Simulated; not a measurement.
# Cs2NaVCl6, r2SCAN with spin-orbit coupling: a self-consistent calculation at fixed positions

Program: an electronic-structure code (development build), plane waves with its own PAW datasets. The cell matches entry 4514492 of the Crystallography Open Database, at 0.982 times its volume per atom.

## Input

Lengths are in Å, energies in eV and positions fractional. Keys for the starting density, mixing and convergence are left out.

```yaml
crystal:
  lattice:
    - [0.0, 5.144277, 5.144277]
    - [5.144277, 0.0, 5.144277]
    - [5.144277, 5.144277, 0.0]
  atoms:
    - { symbol: Cs, position: [0.25, 0.25, 0.25] }
    - { symbol: Cs, position: [0.75, 0.75, 0.75] }
    - { symbol: Na, position: [0.5, 0.5, 0.5] }
    - { symbol: V, position: [0.0, 0.0, 0.0] }
    - { symbol: Cl, position: [0.23135, 0.76865, 0.76865] }
    - { symbol: Cl, position: [0.76865, 0.23135, 0.76865] }
    - { symbol: Cl, position: [0.76865, 0.23135, 0.23135] }
    - { symbol: Cl, position: [0.23135, 0.76865, 0.23135] }
    - { symbol: Cl, position: [0.76865, 0.76865, 0.23135] }
    - { symbol: Cl, position: [0.23135, 0.23135, 0.76865] }
kpoints:
  mp_grid: { grid: [3, 3, 3], shift: [0.0, 0.0, 0.0] }
magnetization:
  noncollinear: true
  spin_orbit: true
scf:
  occupations: { method: fermi_dirac }
hamiltonian:
  pseudopotentials: { kind: paw_fr }
  xc: r2scan
basis:
  ecutwfc: 500
```

## Result

- Free energy: -22269.1437 eV per cell, -2226.9144 eV per atom (its zero depends on the PAW datasets)
- Energy extrapolated to zero smearing: -22268.9644 eV per cell
- Valence electrons: 82
- k-points at the start of the run: 4
- Spin: spinor wavefunctions, with every site's spin moment under 0.01 μB

Electrons near each atom are the smooth valence density's integral over a sphere (radii in Å: Cs 1.40, Na 1.40, V 1.40, Cl 1.28). The spheres may overlap, only waves up to 11 Å⁻¹ are summed, and the values aren't ionic charges.

| Atom | Electrons |
|---|---|
| Cs 1 | 6.68 |
| Cs 2 | 6.68 |
| Na 3 | 8.25 |
| V 4 | 12.10 |
| Cl 5 | 6.27 |
| Cl 6 | 6.27 |
| Cl 7 | 6.27 |
| Cl 8 | 6.27 |
| Cl 9 | 6.27 |
| Cl 10 | 6.27 |

Long-wave Fourier components of the smooth valence density, as its integral over the cell times exp(-iG·r), in electrons:

| h k l | d, Å | Re | Im |
|---|---|---|---|
| 0 0 1 | 5.940 | 7.35 | 0.00 |
| 0 1 0 | 5.940 | 7.35 | 0.00 |
| 1 0 0 | 5.940 | 7.35 | 0.00 |
| 1 1 1 | 5.940 | 7.35 | 0.00 |
| 0 1 1 | 5.144 | 18.2 | 0.00 |
| 1 0 1 | 5.144 | 18.2 | 0.00 |
| 1 1 0 | 5.144 | 18.2 | 0.00 |
| 0 1 -1 | 3.638 | 16.1 | 0.00 |
| 1 0 -1 | 3.638 | 16.1 | 0.00 |
| 1 1 2 | 3.638 | 16.1 | 0.00 |
| 1 2 1 | 3.638 | 16.1 | 0.00 |
| 1 -1 0 | 3.638 | 16.1 | 0.00 |
| 2 1 1 | 3.638 | 16.1 | 0.00 |
| 0 1 2 | 3.102 | 0.84 | 0.00 |

A later search on this cell and these settings reached a state 133 meV per atom lower, so the state above isn't the ground state.
